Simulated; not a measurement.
# Ba4Bi4Zn2, PBE: a self-consistent calculation at fixed positions

Program: an electronic-structure code (development build), plane waves with its own PAW datasets. The cell is a slab in vacuum. It was generated, and needn't be a real material.

## Input

Lengths are in Å, energies in eV and positions fractional. Keys for the starting density, mixing and convergence are left out.

```yaml
crystal:
  lattice:
    - [8.668749, 0.0, 0.0]
    - [2.718899, 8.331331, 0.0]
    - [0.0, 0.0, 17.484792]
  atoms:
    - { symbol: Ba, position: [0.459027, 0.274003, 0.223257] }
    - { symbol: Ba, position: [0.027118, 0.23993, 0.059825] }
    - { symbol: Ba, position: [0.996467, 0.720151, 0.20324] }
    - { symbol: Ba, position: [0.493126, 0.789748, 0.084837] }
    - { symbol: Bi, position: [0.210582, 0.007579, 0.227371] }
    - { symbol: Bi, position: [0.26215, 0.506273, 0.063104] }
    - { symbol: Bi, position: [0.753566, 0.475064, 0.204139] }
    - { symbol: Bi, position: [0.731771, 0.030028, 0.09217] }
    - { symbol: Zn, position: [0.859231, 0.125495, 0.21863] }
    - { symbol: Zn, position: [0.627811, 0.378573, 0.078119] }
kpoints:
  mp_grid: { grid: [3, 2, 1], shift: [0.5, 0.0, 0.0] }
magnetization:
  spin_polarized: false
scf:
  occupations: { method: fermi_dirac }
  lower_state_search: "off"
hamiltonian:
  pseudopotentials: { kind: paw }
  xc: pbe
basis:
  ecutwfc: 420
```

## Result

- Free energy: -80025.3865 eV per cell, -8002.5387 eV per atom (its zero depends on the PAW datasets)
- Energy extrapolated to zero smearing: -80025.2939 eV per cell
- Valence electrons: 124
- k-points at the start of the run: 4
- Spin: not polarised

Electrons near each atom are the smooth valence density's integral over a sphere (radii in Å: Ba 1.40, Bi 1.40, Zn 1.40). The spheres may overlap, only waves up to 11 Å⁻¹ are summed, and the values aren't ionic charges.

| Atom | Electrons |
|---|---|
| Ba 1 | 7.37 |
| Ba 2 | 7.34 |
| Ba 3 | 7.35 |
| Ba 4 | 7.34 |
| Bi 5 | 12.87 |
| Bi 6 | 12.89 |
| Bi 7 | 12.94 |
| Bi 8 | 12.96 |
| Zn 9 | 11.10 |
| Zn 10 | 11.10 |

Long-wave Fourier components of the smooth valence density, as its integral over the cell times exp(-iG·r), in electrons:

| h k l | d, Å | Re | Im |
|---|---|---|---|
| 0 0 1 | 17.485 | 66.5 | -86.7 |
| 0 0 2 | 8.742 | -18.7 | -69.0 |
| 0 1 0 | 8.331 | -0.51 | -21.0 |
| 1 0 0 | 8.241 | 0.53 | 13.4 |
| 0 1 1 | 7.521 | -22.1 | -15.8 |
| 0 1 -1 | 7.521 | 7.04 | -5.19 |
| 1 0 1 | 7.455 | 6.08 | 3.13 |
| 1 0 -1 | 7.455 | -17.5 | 12.1 |
| 1 1 0 | 7.054 | 24.4 | 0.94 |
| 1 1 1 | 6.542 | 7.71 | -10.1 |
| 1 1 -1 | 6.542 | 16.7 | 25.7 |
| 0 1 2 | 6.031 | -23.3 | 7.28 |
| 0 1 -2 | 6.031 | -4.28 | -0.20 |
| 1 0 2 | 5.997 | 1.29 | -1.14 |

This state isn't known to be the ground state.
